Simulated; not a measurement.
# Co2As2Se2, a composed functional: a self-consistent calculation at fixed positions

Program: an electronic-structure code (development build), plane waves with its own PAW datasets. The cell is a known structure type with other elements put in, at an estimated volume. It was generated, and needn't be a real material. It carries a charge of +2 e.

## Input

Lengths are in Å, energies in eV and positions fractional. Keys for the starting density, mixing and convergence are left out.

```yaml
crystal:
  lattice:
    - [4.846883, 0.0, 0.0]
    - [0.0, 5.825411, 0.0]
    - [-0.012385, 0.0, 3.547012]
  atoms:
    - { symbol: Co, position: [0.24824, 0.0, 0.2448] }
    - { symbol: Co, position: [0.75176, 0.5, 0.7552] }
    - { symbol: As, position: [0.04766, 0.37149, 0.25547] }
    - { symbol: As, position: [0.95234, 0.87149, 0.74453] }
    - { symbol: Se, position: [0.44104, 0.62236, 0.24239] }
    - { symbol: Se, position: [0.55896, 0.12236, 0.75761] }
kpoints:
  mp_grid: { grid: [4, 3, 5], shift: [0.5, 0.5, 0.5] }
magnetization:
  spin_polarized: false
scf:
  occupations: { method: methfessel_paxton, width: 0.0145 }
  lower_state_search: "off"
hamiltonian:
  pseudopotentials: { kind: paw }
  xc:
    exchange: { pbe: { weight: 1.0, kappa: 1.288, mu: 0.2386 } }
    correlation: pbe
total_charge: 2
basis:
  ecutwfc: 420
```

## Result

- Free energy: -31011.7856 eV per cell, -5168.6309 eV per atom (its zero depends on the PAW datasets)
- Energy extrapolated to zero smearing: -31011.7856 eV per cell
- Valence electrons: 94
- k-points at the start of the run: 20
- Spin: not polarised

Electrons near each atom are the smooth valence density's integral over a sphere (radii in Å: Co 1.39, As 1.40, Se 1.40). The spheres may overlap, only waves up to 11 Å⁻¹ are summed, and the values aren't ionic charges.

| Atom | Electrons |
|---|---|
| Co 1 | 16.76 |
| Co 2 | 16.76 |
| As 3 | 13.89 |
| As 4 | 13.89 |
| Se 5 | 14.89 |
| Se 6 | 14.89 |

Long-wave Fourier components of the smooth valence density, as the integral over the cell of the density times exp(-iG·r), in electrons:

| h k l | d, Å | Re | Im |
|---|---|---|---|
| 1 0 0 | 4.847 | -0.83 | 0.00 |
| 1 1 0 | 3.726 | 1.30 | -16.7 |
| 1 -1 0 | 3.726 | -1.30 | -16.7 |
| 0 0 1 | 3.547 | 1.27 | 0.00 |
| 0 1 1 | 3.030 | 0.59 | 4.16 |
| 0 1 -1 | 3.030 | -0.59 | -4.16 |
| 0 2 0 | 2.913 | 24.5 | -1.65 |
| 1 0 -1 | 2.867 | 36.3 | 0.00 |
| 1 0 1 | 2.858 | -39.3 | 0.00 |
| 1 1 -1 | 2.572 | 25.2 | 0.83 |
| 1 -1 -1 | 2.572 | -25.2 | 0.83 |
| 1 1 1 | 2.566 | -24.4 | -2.11 |
| 1 -1 1 | 2.566 | 24.4 | -2.11 |
| 1 2 0 | 2.497 | -1.04 | 34.2 |

This state isn't known to be the ground state. Spin polarisation was switched off, and a magnetic state may lie much lower.
